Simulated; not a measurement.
# NaCoRb2F6, PBE: a self-consistent calculation at fixed positions

Program: an electronic-structure code (development build), plane waves with its own PAW datasets. The cell is a known structure type with other elements put in, then strained and with its atoms displaced. It was generated, and needn't be a real material.

## Input

Lengths are in Å, energies in eV and positions fractional. Keys for the starting density, mixing and convergence are left out.

```yaml
crystal:
  lattice:
    - [0.130967, 4.099955, 4.258246]
    - [4.271377, -0.001856, 4.391069]
    - [4.360454, 4.321854, -0.090932]
  atoms:
    - { symbol: Na, position: [0.478287, 0.511333, 0.491434] }
    - { symbol: Co, position: [0.957533, 0.996961, 0.027502] }
    - { symbol: Rb, position: [0.225426, 0.277613, 0.229877] }
    - { symbol: Rb, position: [0.769877, 0.727983, 0.744461] }
    - { symbol: F, position: [0.782718, 0.247036, 0.240902] }
    - { symbol: F, position: [0.208313, 0.757951, 0.255226] }
    - { symbol: F, position: [0.24713, 0.784101, 0.738635] }
    - { symbol: F, position: [0.775351, 0.243581, 0.737433] }
    - { symbol: F, position: [0.231587, 0.228371, 0.769325] }
    - { symbol: F, position: [0.764255, 0.765695, 0.235089] }
kpoints:
  mp_grid: { grid: [4, 4, 4], shift: [0.0, 0.0, 0.0] }
magnetization:
  spin_polarized: false
scf:
  occupations: { method: fermi_dirac }
  lower_state_search: "off"
hamiltonian:
  pseudopotentials: { kind: paw }
  xc: pbe
basis:
  ecutwfc: 420
```

## Result

- Free energy: -18003.8209 eV per cell, -1800.3821 eV per atom (its zero depends on the PAW datasets)
- Energy extrapolated to zero smearing: -18003.8002 eV per cell
- Valence electrons: 86
- k-points at the start of the run: 36
- Spin: not polarised

Electrons near each atom are the smooth valence density's integral over a sphere (radii in Å: Na 1.40, Co 1.39, Rb 1.40, F 0.96). The spheres may overlap, only waves up to 11 Å⁻¹ are summed, and the values aren't ionic charges.

| Atom | Electrons |
|---|---|
| Na 1 | 8.50 |
| Co 2 | 16.56 |
| Rb 3 | 7.47 |
| Rb 4 | 7.48 |
| F 5 | 6.66 |
| F 6 | 6.66 |
| F 7 | 6.64 |
| F 8 | 6.65 |
| F 9 | 6.64 |
| F 10 | 6.69 |

Long-wave Fourier components of the smooth valence density, as its integral over the cell times exp(-iG·r), in electrons:

| h k l | d, Å | Re | Im |
|---|---|---|---|
| 0 0 1 | 5.093 | 7.95 | -2.85 |
| 1 1 1 | 4.952 | 9.36 | 0.80 |
| 0 1 0 | 4.947 | 8.57 | 0.70 |
| 1 0 0 | 4.748 | 13.6 | 2.74 |
| 1 1 0 | 4.365 | 21.7 | 2.31 |
| 0 1 1 | 4.246 | 22.3 | -2.32 |
| 1 0 1 | 4.203 | 22.5 | 0.33 |
| 0 1 -1 | 3.111 | 16.4 | -1.12 |
| 1 1 2 | 3.068 | 16.5 | 1.47 |
| 1 2 1 | 3.062 | 17.0 | 5.28 |
| 1 0 -1 | 3.026 | 15.2 | 7.04 |
| 2 1 1 | 2.951 | 15.4 | 3.01 |
| 1 -1 0 | 2.912 | 15.7 | 3.90 |
| 1 1 -1 | 2.660 | -2.04 | 4.95 |

This state isn't known to be the ground state.
